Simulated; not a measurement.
# RbHgN3O6B4Pt12Na4, r2SCAN: a self-consistent calculation at fixed positions

Program: an electronic-structure code (development build), plane waves with its own PAW datasets. The cell is a stack of two films. It was generated, and needn't be a real material.

## Input

Lengths are in Å, energies in eV and positions fractional. Keys for the starting density, mixing and convergence are left out.

```yaml
crystal:
  lattice:
    - [5.712111, 0.053611, 0.061173]
    - [-0.053822, -5.651833, 0.096242]
    - [0.178173, -0.27922, 15.968582]
  atoms:
    - { symbol: Rb, position: [0.240785, 0.119382, 0.211223] }
    - { symbol: Hg, position: [0.732697, 0.642793, 0.036499] }
    - { symbol: "N", position: [0.236114, 0.631722, 0.041637] }
    - { symbol: "N", position: [0.726054, 0.629405, 0.211981] }
    - { symbol: "N", position: [0.728441, 0.13963, 0.047605] }
    - { symbol: O, position: [0.210348, 0.629702, 0.294886] }
    - { symbol: O, position: [0.23845, 0.631395, 0.126591] }
    - { symbol: O, position: [0.739408, 0.376581, 0.215428] }
    - { symbol: O, position: [0.715128, 0.884841, 0.208472] }
    - { symbol: O, position: [0.473385, 0.136513, 0.042864] }
    - { symbol: O, position: [0.979879, 0.14275, 0.045135] }
    - { symbol: B, position: [0.1102, 0.185913, 0.633506] }
    - { symbol: B, position: [0.119567, 0.676079, 0.934239] }
    - { symbol: B, position: [0.104496, 0.174282, 0.426416] }
    - { symbol: B, position: [0.124024, 0.688259, 0.73999] }
    - { symbol: Pt, position: [0.861052, 0.916402, 0.375477] }
    - { symbol: Pt, position: [0.846884, 0.420087, 0.682906] }
    - { symbol: Pt, position: [0.880399, 0.429727, 0.375778] }
    - { symbol: Pt, position: [0.851712, 0.921686, 0.685952] }
    - { symbol: Pt, position: [0.857738, 0.158282, 0.533362] }
    - { symbol: Pt, position: [0.882262, 0.689113, 0.834969] }
    - { symbol: Pt, position: [0.390661, 0.17576, 0.534977] }
    - { symbol: Pt, position: [0.377579, 0.677374, 0.837944] }
    - { symbol: Pt, position: [0.374543, 0.426633, 0.375089] }
    - { symbol: Pt, position: [0.385041, 0.916954, 0.688267] }
    - { symbol: Pt, position: [0.374929, 0.933164, 0.368794] }
    - { symbol: Pt, position: [0.391248, 0.425683, 0.68321] }
    - { symbol: Na, position: [0.617913, 0.670955, 0.525906] }
    - { symbol: Na, position: [0.623867, 0.17018, 0.846688] }
    - { symbol: Na, position: [0.111291, 0.666155, 0.531766] }
    - { symbol: Na, position: [0.125586, 0.192177, 0.839599] }
kpoints:
  mp_grid: { grid: [3, 3, 2], shift: [0.0, 0.5, 0.5] }
magnetization:
  spin_polarized: false
scf:
  occupations: { method: fermi_dirac }
  lower_state_search: "off"
hamiltonian:
  pseudopotentials: { kind: paw }
  xc: r2scan
basis:
  ecutwfc: 500
```

## Result

- Free energy: -178671.9880 eV per cell, -5763.6125 eV per atom (its zero depends on the PAW datasets)
- Energy extrapolated to zero smearing: -178671.6326 eV per cell
- Valence electrons: 344
- k-points at the start of the run: 9
- Spin: not polarised

Electrons near each atom are the smooth valence density's integral over a sphere (radii in Å: Rb 1.40, Hg 1.40, N 1.02, O 0.95, B 1.15, Pt 1.40, Na 1.40). The spheres may overlap, only waves up to 11 Å⁻¹ are summed, and the values aren't ionic charges.

| Atom | Electrons |
|---|---|
| Rb 1 | 7.51 |
| Hg 2 | 18.41 |
| N 3 | 4.86 |
| N 4 | 4.90 |
| N 5 | 4.88 |
| O 6 | 5.51 |
| O 7 | 5.65 |
| O 8 | 5.50 |
| O 9 | 5.49 |
| O 10 | 5.47 |
| O 11 | 5.50 |
| B 12 | 2.96 |
| B 13 | 2.61 |
| B 14 | 3.01 |
| B 15 | 3.17 |
| Pt 16 | 16.88 |
| Pt 17 | 17.04 |
| Pt 18 | 16.89 |
| Pt 19 | 17.11 |
| Pt 20 | 17.06 |
| Pt 21 | 17.16 |
| Pt 22 | 16.98 |
| Pt 23 | 17.09 |
| Pt 24 | 17.07 |
| Pt 25 | 17.11 |
| Pt 26 | 16.88 |
| Pt 27 | 17.03 |
| Na 28 | 8.36 |
| Na 29 | 8.25 |
| Na 30 | 8.30 |
| Na 31 | 8.26 |

Long-wave Fourier components of the smooth valence density, as its integral over the cell times exp(-iG·r), in electrons:

| h k l | d, Å | Re | Im |
|---|---|---|---|
| 0 0 1 | 15.959 | -54.9 | 30.0 |
| 0 0 2 | 7.979 | -14.1 | 11.2 |
| 1 0 0 | 5.710 | -3.00 | 15.6 |
| 0 1 0 | 5.649 | -8.12 | 13.4 |
| 1 0 1 | 5.415 | 1.04 | 10.2 |
| 0 1 1 | 5.384 | -21.4 | 29.7 |
| 1 0 -1 | 5.339 | -1.34 | 11.8 |
| 0 0 3 | 5.319 | 31.6 | -41.5 |
| 0 1 -1 | 5.267 | -10.0 | 29.5 |
| 1 0 2 | 4.694 | 13.9 | 17.8 |
| 0 1 2 | 4.688 | -10.3 | -23.6 |
| 1 0 -2 | 4.595 | -11.9 | 5.66 |
| 0 1 -2 | 4.536 | 21.4 | -10.8 |
| 1 -1 0 | 4.055 | 3.56 | -2.81 |

This state isn't known to be the ground state.
